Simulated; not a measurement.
# S7CuFeCr4, r2SCAN: a self-consistent calculation at fixed positions

Program: an electronic-structure code (development build), plane waves with its own PAW datasets. The cell is a crystal's, with a point defect. It was generated, and needn't be a real material.

## Input

Lengths are in Å, energies in eV and positions fractional. Keys for the starting density, mixing and convergence are left out.

```yaml
crystal:
  lattice:
    - [-0.001272, 5.188582, 5.043555]
    - [5.10751, -0.008911, 5.051195]
    - [4.962248, 5.050959, 0.136351]
  atoms:
    - { symbol: S, position: [0.153853, 0.611644, 0.6231] }
    - { symbol: S, position: [0.622556, 0.596035, 0.178794] }
    - { symbol: S, position: [0.606738, 0.162462, 0.625869] }
    - { symbol: S, position: [0.149272, 0.135771, 0.112066] }
    - { symbol: S, position: [0.605566, 0.12818, 0.123507] }
    - { symbol: S, position: [0.137955, 0.123447, 0.591992] }
    - { symbol: S, position: [0.142672, 0.58667, 0.129624] }
    - { symbol: Cu, position: [0.748891, 0.753113, 0.753445] }
    - { symbol: Fe, position: [0.983192, 0.013631, 0.992496] }
    - { symbol: Cr, position: [0.380881, 0.369835, 0.381377] }
    - { symbol: Cr, position: [0.877002, 0.384671, 0.376092] }
    - { symbol: Cr, position: [0.3715, 0.368613, 0.8832] }
    - { symbol: Cr, position: [0.366111, 0.888149, 0.380095] }
kpoints:
  mp_grid: { grid: [3, 3, 3], shift: [0.0, 0.5, 0.0] }
magnetization:
  spin_polarized: false
scf:
  occupations: { method: gaussian, width: 0.0522 }
  lower_state_search: "off"
hamiltonian:
  pseudopotentials: { kind: paw }
  xc: r2scan
basis:
  ecutwfc: 500
```

## Result

- Free energy: -30987.6336 eV per cell, -2383.6641 eV per atom (its zero depends on the PAW datasets)
- Energy extrapolated to zero smearing: -30987.6220 eV per cell
- Valence electrons: 133
- k-points at the start of the run: 14
- Spin: not polarised

Electrons near each atom are the smooth valence density's integral over a sphere (radii in Å: S 1.32, Cu 1.40, Fe 1.40, Cr 1.40). The spheres may overlap, only waves up to 11 Å⁻¹ are summed, and the values aren't ionic charges.

| Atom | Electrons |
|---|---|
| S 1 | 5.37 |
| S 2 | 5.42 |
| S 3 | 5.42 |
| S 4 | 5.36 |
| S 5 | 5.46 |
| S 6 | 5.50 |
| S 7 | 5.41 |
| Cu 8 | 18.27 |
| Fe 9 | 15.55 |
| Cr 10 | 13.29 |
| Cr 11 | 13.23 |
| Cr 12 | 13.45 |
| Cr 13 | 13.27 |

Long-wave Fourier components of the smooth valence density, as its integral over the cell times exp(-iG·r), in electrons:

| h k l | d, Å | Re | Im |
|---|---|---|---|
| 0 1 0 | 5.887 | -1.18 | -8.27 |
| 1 1 1 | 5.875 | -9.26 | 0.98 |
| 1 0 0 | 5.872 | -2.00 | -4.87 |
| 0 0 1 | 5.664 | -1.18 | -3.82 |
| 1 0 1 | 5.121 | -2.62 | 6.70 |
| 0 1 1 | 5.032 | -3.39 | 4.46 |
| 1 1 0 | 4.976 | -5.44 | 5.16 |
| 1 -1 0 | 3.643 | 25.0 | -0.82 |
| 2 1 1 | 3.616 | 31.8 | 4.65 |
| 1 2 1 | 3.591 | 31.9 | 1.35 |
| 1 1 2 | 3.538 | 31.6 | 0.62 |
| 0 1 -1 | 3.523 | 25.0 | -3.36 |
| 1 0 -1 | 3.488 | 24.6 | 0.82 |
| 2 0 1 | 3.115 | 21.4 | -26.6 |

This state isn't known to be the ground state.
